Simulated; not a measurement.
# In5IrYb, PBE: a self-consistent calculation at fixed positions

Program: an electronic-structure code (development build), plane waves with its own PAW datasets. The cell is strained, with displaced atoms. It was generated, and needn't be a real material.

## Input

Lengths are in Å, energies in eV and positions fractional. Keys for the starting density, mixing and convergence are left out.

```yaml
crystal:
  lattice:
    - [4.555052, 0.017114, -0.166133]
    - [0.017114, 4.563428, 0.054626]
    - [-0.266199, 0.087529, 7.301939]
  atoms:
    - { symbol: In, position: [0.495236, 0.516013, 0.967072] }
    - { symbol: Ir, position: [0.037083, 0.019614, 0.488627] }
    - { symbol: In, position: [0.497989, 0.002912, 0.301967] }
    - { symbol: In, position: [0.991644, 0.516125, 0.270803] }
    - { symbol: In, position: [0.505414, 0.018446, 0.729551] }
    - { symbol: In, position: [0.988337, 0.507845, 0.689738] }
    - { symbol: Yb, position: [0.983458, 0.033041, 0.014657] }
kpoints:
  mp_grid: { grid: [4, 4, 3], shift: [0.5, 0.0, 0.0] }
magnetization:
  spin_polarized: false
scf:
  occupations: { method: fermi_dirac }
  lower_state_search: "off"
hamiltonian:
  pseudopotentials: { kind: paw }
  xc: pbe
basis:
  ecutwfc: 420
```

## Result

- Free energy: -53720.9192 eV per cell, -7674.4170 eV per atom (its zero depends on the PAW datasets)
- Energy extrapolated to zero smearing: -53720.8577 eV per cell
- Valence electrons: 106
- k-points at the start of the run: 24
- Spin: not polarised

Electrons near each atom are the smooth valence density's integral over a sphere (radii in Å: In 1.40, Ir 1.40, Yb 1.40). The spheres may overlap, only waves up to 11 Å⁻¹ are summed, and the values aren't ionic charges.

| Atom | Electrons |
|---|---|
| In 1 | 11.61 |
| Ir 2 | 16.07 |
| In 3 | 11.63 |
| In 4 | 11.61 |
| In 5 | 11.63 |
| In 6 | 11.58 |
| Yb 7 | 22.21 |

Long-wave Fourier components of the smooth valence density, as the integral over the cell of the density times exp(-iG·r), in electrons:

| h k l | d, Å | Re | Im |
|---|---|---|---|
| 0 0 1 | 7.286 | 6.99 | -0.97 |
| 0 1 0 | 4.562 | 22.9 | -4.61 |
| 1 0 0 | 4.546 | 22.8 | 0.13 |
| 1 0 -1 | 3.990 | -2.43 | 9.85 |
| 0 1 1 | 3.910 | -1.74 | -5.11 |
| 0 1 -1 | 3.825 | -3.08 | 2.00 |
| 1 0 1 | 3.736 | -3.17 | -1.19 |
| 0 0 2 | 3.643 | 7.35 | 1.18 |
| 1 1 0 | 3.235 | 2.97 | -4.61 |
| 1 -1 0 | 3.206 | 2.88 | 2.03 |
| 1 -1 -1 | 3.012 | 19.9 | 8.26 |
| 1 1 -1 | 2.995 | 22.3 | 1.55 |
| 1 0 -2 | 2.950 | 17.9 | 8.66 |
| 1 1 1 | 2.919 | 20.2 | 0.68 |

This state isn't known to be the ground state.
